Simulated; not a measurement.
# Ga2H2Sr, PBEsol: a self-consistent calculation at fixed positions

Program: an electronic-structure code (development build), plane waves with its own PAW datasets. The cell is strained, with displaced atoms. It was generated, and needn't be a real material.

## Input

Lengths are in Å, energies in eV and positions fractional. Keys for the starting density, mixing and convergence are left out.

```yaml
crystal:
  lattice:
    - [2.176814, 3.89528, -0.010799]
    - [-2.168809, 3.890658, -0.062132]
    - [0.054906, -0.045037, 4.705481]
  atoms:
    - { symbol: Ga, position: [0.317671, 0.374581, 0.455092] }
    - { symbol: Ga, position: [0.669039, 0.691121, 0.497942] }
    - { symbol: H, position: [0.306691, 0.34775, 0.093777] }
    - { symbol: H, position: [0.66702, 0.687834, 0.907025] }
    - { symbol: Sr, position: [0.917433, 0.000701, 0.005741] }
kpoints:
  mp_grid: { grid: [5, 5, 4], shift: [0.0, 0.0, 0.5] }
magnetization:
  spin_polarized: false
scf:
  occupations: { method: fermi_dirac }
  lower_state_search: "off"
hamiltonian:
  pseudopotentials: { kind: paw }
  xc: pbesol
basis:
  ecutwfc: 420
```

## Result

- Free energy: -11011.6987 eV per cell, -2202.3397 eV per atom (its zero depends on the PAW datasets)
- Energy extrapolated to zero smearing: -11011.6909 eV per cell
- Valence electrons: 38
- k-points at the start of the run: 50
- Spin: not polarised

Electrons near each atom are the smooth valence density's integral over a sphere (radii in Å: Ga 1.40, H 0.66, Sr 1.40). The spheres may overlap, only waves up to 11 Å⁻¹ are summed, and the values aren't ionic charges.

| Atom | Electrons |
|---|---|
| Ga 1 | 12.25 |
| Ga 2 | 12.12 |
| H 3 | 0.66 |
| H 4 | 0.62 |
| Sr 5 | 8.08 |

Long-wave Fourier components of the smooth valence density, as its integral over the cell times exp(-iG·r), in electrons:

| h k l | d, Å | Re | Im |
|---|---|---|---|
| 0 0 1 | 4.704 | -13.3 | -3.47 |
| 1 1 0 | 3.892 | -6.00 | 4.72 |
| 1 0 0 | 3.798 | -4.78 | 2.49 |
| 0 1 0 | 3.790 | -5.79 | 2.34 |
| 1 1 -1 | 3.027 | 9.28 | 0.34 |
| 0 1 -1 | 2.995 | 15.8 | -3.97 |
| 1 0 1 | 2.971 | 8.62 | 3.16 |
| 1 1 1 | 2.971 | 15.1 | 1.87 |
| 1 0 -1 | 2.939 | 14.1 | 1.31 |
| 0 1 1 | 2.909 | 10.8 | -0.47 |
| 0 0 2 | 2.352 | 18.2 | 4.17 |
| 2 1 0 | 2.230 | 17.3 | 0.71 |
| 1 2 0 | 2.225 | 17.4 | -4.15 |
| 1 -1 0 | 2.172 | 17.5 | 5.14 |

This state isn't known to be the ground state.
